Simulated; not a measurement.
# La2NiO4, a composed functional +U: a self-consistent calculation at fixed positions

Program: an electronic-structure code (development build), plane waves with its own PAW datasets. The cell matches entry 2002192 of the Crystallography Open Database, at 0.974 times its volume per atom.

## Input

Lengths are in Å, energies in eV and positions fractional. Keys for the starting density, mixing and convergence are left out.

```yaml
crystal:
  lattice:
    - [-1.91749303, 1.91749303, 6.26741194]
    - [1.91749303, -1.91749303, 6.26741194]
    - [1.91749303, 1.91749303, -6.26741194]
  atoms:
    - { symbol: La, position: [0.3614, 0.3614, 0.0] }
    - { symbol: La, position: [0.6386, 0.6386, 0.0] }
    - { symbol: Ni, position: [0.0, 0.0, 0.0] }
    - { symbol: O, position: [0.5, 0.0, 0.5] }
    - { symbol: O, position: [0.0, 0.5, 0.5] }
    - { symbol: O, position: [0.177, 0.177, 0.0] }
    - { symbol: O, position: [0.823, 0.823, 0.0] }
kpoints:
  mp_grid: { grid: [5, 5, 7], shift: [0.5, 0.5, 0.5] }
magnetization:
  spin_polarized: false
scf:
  occupations: { method: fermi_dirac }
  lower_state_search: "off"
hamiltonian:
  pseudopotentials: { kind: paw }
  xc: { exchange: { b88: 0.8, rpbe: 0.2 }, correlation: lyp }
  hubbard:
    projectors: all-electron-ortho-atomic
    sites:
      - { species: Ni, l: d, u_eff: 5.88 }
      - { species: O, l: p, u_eff: 4.26 }
basis:
  ecutwfc: 420
```

## Result

- Free energy: -20656.5772 eV per cell, -2950.9396 eV per atom (its zero depends on the PAW datasets)
- Energy extrapolated to zero smearing: -20656.5747 eV per cell
- Valence electrons: 64
- k-points at the start of the run: 54
- Spin: not polarised

Electrons near each atom are the smooth valence density's integral over a sphere (radii in Å: La 1.40, Ni 1.38, O 0.95). The spheres may overlap, only waves up to 11 Å⁻¹ are summed, and the values aren't ionic charges.

| Atom | Electrons |
|---|---|
| La 1 | 8.20 |
| La 2 | 8.20 |
| Ni 3 | 18.35 |
| O 4 | 5.83 |
| O 5 | 5.83 |
| O 6 | 5.73 |
| O 7 | 5.73 |

Eigenvalues of the Hubbard occupation matrices (for one spin):

- Ni 3 3d: 0.26 0.98 0.99 0.99 0.99
- O 4 2p: 0.80 0.87 0.87
- O 5 2p: 0.80 0.87 0.87
- O 6 2p: 0.83 0.83 0.85
- O 7 2p: 0.83 0.83 0.85

Long-wave Fourier components of the smooth valence density, as its integral over the cell times exp(-iG·r), in electrons:

| h k l | d, Å | Re | Im |
|---|---|---|---|
| 1 1 -1 | 6.267 | 18.3 | 0.00 |
| 0 1 0 | 3.667 | 12.3 | 0.00 |
| 0 1 -1 | 3.667 | 12.3 | 0.00 |
| 1 0 0 | 3.667 | 12.3 | 0.00 |
| 1 0 -1 | 3.667 | 12.3 | 0.00 |
| 2 2 -2 | 3.134 | 12.5 | 0.00 |
| 1 2 -2 | 2.825 | 10.7 | 0.00 |
| 1 2 -1 | 2.825 | 10.7 | 0.00 |
| 2 1 -2 | 2.825 | 10.7 | 0.00 |
| 2 1 -1 | 2.825 | 10.7 | 0.00 |
| 0 0 1 | 2.712 | 19.8 | 0.00 |
| 1 -1 0 | 2.712 | 19.8 | 0.00 |
| 0 2 -1 | 2.489 | -1.56 | 0.00 |
| 1 1 0 | 2.489 | -1.56 | 0.00 |

This state isn't known to be the ground state.
